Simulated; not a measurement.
# Te4La2Se2, PBE: a self-consistent calculation at fixed positions

Program: an electronic-structure code (development build), plane waves with its own PAW datasets. The cell is a known structure type with other elements put in, at an estimated volume. It was generated, and needn't be a real material.

## Input

Lengths are in Å, energies in eV and positions fractional. Keys for the starting density, mixing and convergence are left out.

```yaml
crystal:
  lattice:
    - [4.292293, 0.0, 0.0]
    - [2.146147, -12.622022, 0.0]
    - [0.0, 0.0, -4.291286]
  atoms:
    - { symbol: Te, position: [0.57264, 0.85472, 0.75] }
    - { symbol: Te, position: [0.42736, 0.14528, 0.25] }
    - { symbol: Te, position: [0.92749, 0.14502, 0.75] }
    - { symbol: Te, position: [0.07251, 0.85498, 0.25] }
    - { symbol: La, position: [0.1772, 0.6456, 0.75] }
    - { symbol: La, position: [0.8228, 0.3544, 0.25] }
    - { symbol: Se, position: [0.29636, 0.40728, 0.75] }
    - { symbol: Se, position: [0.70364, 0.59272, 0.25] }
kpoints:
  mp_grid: { grid: [4, 2, 4], shift: [0.5, 0.5, 0.5] }
magnetization:
  spin_polarized: false
scf:
  occupations: { method: fermi_dirac }
  lower_state_search: "off"
hamiltonian:
  pseudopotentials: { kind: paw }
  xc: pbe
basis:
  ecutwfc: 420
```

## Result

- Free energy: -51368.2491 eV per cell, -6421.0311 eV per atom (its zero depends on the PAW datasets)
- Energy extrapolated to zero smearing: -51368.2465 eV per cell
- Valence electrons: 118
- k-points at the start of the run: 8
- Spin: not polarised

Electrons near each atom are the smooth valence density's integral over a sphere (radii in Å: Te 1.40, La 1.40, Se 1.40). The spheres may overlap, only waves up to 11 Å⁻¹ are summed, and the values aren't ionic charges.

| Atom | Electrons |
|---|---|
| Te 1 | 14.06 |
| Te 2 | 14.06 |
| Te 3 | 14.06 |
| Te 4 | 14.06 |
| La 5 | 8.18 |
| La 6 | 8.18 |
| Se 7 | 15.12 |
| Se 8 | 15.12 |

Long-wave Fourier components of the smooth valence density, as the integral over the cell of the density times exp(-iG·r), in electrons:

| h k l | d, Å | Re | Im |
|---|---|---|---|
| 0 1 0 | 12.622 | -0.82 | 0.00 |
| 0 2 0 | 6.311 | -6.70 | 0.00 |
| 1 1 0 | 4.232 | -1.97 | 0.00 |
| 1 0 0 | 4.232 | -1.97 | 0.00 |
| 0 3 0 | 4.207 | -27.3 | 0.00 |
| 0 1 1 | 4.063 | 4.61 | 0.00 |
| 0 1 -1 | 4.063 | -4.61 | 0.00 |
| 1 2 0 | 3.824 | 8.27 | 0.00 |
| 1 -1 0 | 3.824 | 8.27 | 0.00 |
| 0 2 1 | 3.549 | -12.3 | 0.00 |
| 0 2 -1 | 3.549 | 12.3 | 0.00 |
| 1 3 0 | 3.270 | -16.0 | 0.00 |
| 1 -2 0 | 3.270 | -16.0 | 0.00 |
| 0 4 0 | 3.155 | -56.6 | 0.00 |

This state isn't known to be the ground state.
